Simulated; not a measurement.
# DyC2Ni, a composed functional: a self-consistent calculation at fixed positions

Program: an electronic-structure code (development build), plane waves with its own PAW datasets. The cell matches entry 1540777 of the Crystallography Open Database, at 1.044 times its volume per atom.

## Input

Lengths are in Å, energies in eV and positions fractional. Keys for the starting density, mixing and convergence are left out.

```yaml
crystal:
  lattice:
    - [-3.60362, 0.0, 0.0]
    - [0.0, -2.277626, 3.052729]
    - [0.0, 2.277626, 3.052729]
  atoms:
    - { symbol: Dy, position: [0.0, 0.0, 0.0] }
    - { symbol: C, position: [0.5, 0.145, 0.453] }
    - { symbol: C, position: [0.5, 0.453, 0.145] }
    - { symbol: Ni, position: [0.5, 0.622, 0.622] }
kpoints:
  mp_grid: { grid: [5, 5, 5], shift: [0.5, 0.0, 0.0] }
magnetization:
  spin_polarized: false
scf:
  occupations: { method: fermi_dirac }
  lower_state_search: "off"
hamiltonian:
  pseudopotentials: { kind: paw }
  xc: { exchange: slater, correlation: pbe }
basis:
  ecutwfc: 420
```

## Result

- Free energy: -16531.3223 eV per cell, -4132.8306 eV per atom (its zero depends on the PAW datasets)
- Energy extrapolated to zero smearing: -16530.9323 eV per cell
- Valence electrons: 46
- k-points at the start of the run: 27
- Spin: not polarised

Electrons near each atom are the smooth valence density's integral over a sphere (radii in Å: Dy 1.40, C 1.06, Ni 1.38). The spheres may overlap, only waves up to 11 Å⁻¹ are summed, and the values aren't ionic charges.

| Atom | Electrons |
|---|---|
| Dy 1 | 17.94 |
| C 2 | 4.07 |
| C 3 | 4.07 |
| Ni 4 | 18.33 |

Long-wave Fourier components of the smooth valence density, as its integral over the cell times exp(-iG·r), in electrons:

| h k l | d, Å | Re | Im |
|---|---|---|---|
| 0 0 1 | 3.651 | 2.78 | 7.31 |
| 0 1 0 | 3.651 | 2.78 | 7.31 |
| 1 0 0 | 3.604 | -5.86 | 0.00 |
| 0 1 1 | 3.053 | 9.44 | -11.0 |
| 1 0 1 | 2.565 | 20.7 | -6.62 |
| 1 0 -1 | 2.565 | 20.7 | 6.62 |
| 1 1 0 | 2.565 | 20.7 | -6.62 |
| 1 -1 0 | 2.565 | 20.7 | 6.62 |
| 1 1 1 | 2.329 | 12.4 | 9.83 |
| 1 -1 -1 | 2.329 | 12.4 | -9.83 |
| 0 1 -1 | 2.278 | 20.4 | 0.00 |
| 1 1 -1 | 1.925 | -1.09 | 0.00 |
| 1 -1 1 | 1.925 | -1.09 | 0.00 |
| 0 1 2 | 1.858 | 15.2 | 7.93 |

This state isn't known to be the ground state.
